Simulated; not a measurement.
# Li2Nb2O6, a composed functional: a self-consistent calculation at fixed positions

Program: an electronic-structure code (development build), plane waves with its own PAW datasets. The cell matches entry 9016248 of the Crystallography Open Database, at 0.966 times its volume per atom.

## Input

Lengths are in Å, energies in eV and positions fractional. Keys for the starting density, mixing and convergence are left out.

```yaml
crystal:
  lattice:
    - [2.57587923, 1.48717982, 4.73002001]
    - [-2.57587923, 1.48717982, 4.73002001]
    - [0.0, -2.97436952, 4.73002001]
  atoms:
    - { symbol: Li, position: [0.379, 0.379, 0.379] }
    - { symbol: Li, position: [0.621, 0.621, 0.621] }
    - { symbol: Nb, position: [0.1457, 0.1457, 0.1457] }
    - { symbol: Nb, position: [0.8543, 0.8543, 0.8543] }
    - { symbol: O, position: [0.546, 0.943, 0.225] }
    - { symbol: O, position: [0.225, 0.546, 0.943] }
    - { symbol: O, position: [0.943, 0.225, 0.546] }
    - { symbol: O, position: [0.454, 0.057, 0.775] }
    - { symbol: O, position: [0.775, 0.454, 0.057] }
    - { symbol: O, position: [0.057, 0.775, 0.454] }
kpoints:
  mp_grid: { grid: [4, 4, 4], shift: [0.5, 0.5, 0.5] }
magnetization:
  spin_polarized: false
scf:
  occupations: { method: fermi_dirac, width: 0.0699 }
  lower_state_search: "off"
hamiltonian:
  pseudopotentials: { kind: paw }
  xc: { exchange: { slater: 0.64, b88: 0.36 }, correlation: pbe }
basis:
  ecutwfc: 420
```

## Result

- Free energy: -12659.2303 eV per cell, -1265.9230 eV per atom (its zero depends on the PAW datasets)
- Energy extrapolated to zero smearing: -12659.2303 eV per cell
- Valence electrons: 68
- k-points at the start of the run: 12
- Spin: not polarised

Electrons near each atom are the smooth valence density's integral over a sphere (radii in Å: Li 1.40, Nb 1.40, O 0.95). The spheres may overlap, only waves up to 11 Å⁻¹ are summed, and the values aren't ionic charges.

| Atom | Electrons |
|---|---|
| Li 1 | 3.22 |
| Li 2 | 3.22 |
| Nb 3 | 12.43 |
| Nb 4 | 12.43 |
| O 5 | 5.76 |
| O 6 | 5.76 |
| O 7 | 5.76 |
| O 8 | 5.76 |
| O 9 | 5.76 |
| O 10 | 5.76 |

Long-wave Fourier components of the smooth valence density, as its integral over the cell times exp(-iG·r), in electrons:

| h k l | d, Å | Re | Im |
|---|---|---|---|
| 1 1 1 | 4.730 | -21.8 | 0.00 |
| 0 0 1 | 4.256 | 9.00 | 0.00 |
| 0 1 0 | 4.256 | 9.00 | 0.00 |
| 1 0 0 | 4.256 | 9.00 | 0.00 |
| 1 1 0 | 3.777 | -7.76 | 0.00 |
| 0 1 1 | 3.777 | -7.76 | 0.00 |
| 1 0 1 | 3.777 | -7.76 | 0.00 |
| 1 1 2 | 2.777 | -11.5 | 0.00 |
| 1 2 1 | 2.777 | -11.5 | 0.00 |
| 2 1 1 | 2.777 | -11.5 | 0.00 |
| 0 1 -1 | 2.576 | 2.97 | 0.00 |
| 1 0 -1 | 2.576 | 2.97 | 0.00 |
| 1 -1 0 | 2.576 | 2.97 | 0.00 |
| 1 2 2 | 2.395 | 1.50 | 0.00 |

This state isn't known to be the ground state.
